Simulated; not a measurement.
# MnO2, a composed functional: a self-consistent calculation at fixed positions

Program: an electronic-structure code (development build), plane waves with its own PAW datasets. The cell is a known structure type with other elements put in, then strained and with its atoms displaced. It was generated, and needn't be a real material.

## Input

Lengths are in Å, energies in eV and positions fractional. Keys for the starting density, mixing and convergence are left out.

```yaml
crystal:
  lattice:
    - [0.061984, 2.392555, 2.42282]
    - [2.361642, 0.010667, 2.474137]
    - [2.26951, 2.351741, 0.102798]
  atoms:
    - { symbol: Mn, position: [0.988251, 0.021036, 0.001262], spin: 4.5 }
    - { symbol: O, position: [0.25255, 0.240225, 0.247511], spin: 0.0 }
    - { symbol: O, position: [0.739973, 0.744387, 0.749576], spin: 0.0 }
kpoints:
  mp_grid: { grid: [4, 4, 4], shift: [0, 0, 0] }
magnetization:
  spin_polarized: true
scf:
  occupations: { method: fermi_dirac, width: 0.013 }
hamiltonian:
  pseudopotentials: { kind: paw }
  xc: { exchange: pbe, correlation: pbe, exx: { coeff: 0.409 } }
basis:
  ecutwfc: 420
```

## Result

The hybrid ran on the mesh above. Its free energy and density were then corrected to a 7×6×7 mesh, by adding the change that a PBE run showed between the two meshes.

- Free energy: -5030.2009 eV per cell, -1676.7336 eV per atom (its zero depends on the PAW datasets)
- Valence electrons: 27
- k-points at the start of the run: 36
- Spin: collinear
- Total spin moment of the cell: about 3.0 μB

Electrons near each atom are the smooth valence density's integral over a sphere (radii in Å: Mn 1.40, O 0.95). The spheres may overlap, only waves up to 11 Å⁻¹ are summed, and the values aren't ionic charges. The spin moments are the program's own, from other spheres that don't overlap.

| Atom | Electrons | Spin moment, μB |
|---|---|---|
| Mn 1 | 15.12 | 3.46 |
| O 2 | 5.73 | -0.46 |
| O 3 | 5.73 | -0.47 |

Long-wave Fourier components of the smooth valence density, as its integral over the cell times exp(-iG·r), in electrons:

| h k l | d, Å | Re | Im |
|---|---|---|---|
| 1 1 1 | 2.777 | 9.87 | -0.60 |
| 0 1 0 | 2.763 | 9.72 | -1.23 |
| 1 0 0 | 2.681 | 9.15 | 0.68 |
| 0 0 1 | 2.620 | 9.41 | -0.08 |
| 1 1 0 | 2.393 | 1.30 | -1.06 |
| 1 0 1 | 2.366 | 1.23 | 0.33 |
| 0 1 1 | 2.281 | 1.17 | -1.61 |
| 1 2 1 | 1.708 | 10.7 | -0.65 |
| 2 1 1 | 1.702 | 10.8 | 0.53 |
| 0 1 -1 | 1.664 | 10.5 | -0.59 |
| 1 -1 0 | 1.654 | 10.3 | 1.14 |
| 1 1 2 | 1.631 | 10.2 | -0.06 |
| 1 0 -1 | 1.599 | 9.89 | 0.54 |
| 2 2 1 | 1.470 | 4.81 | -0.68 |

This state isn't known to be the ground state.
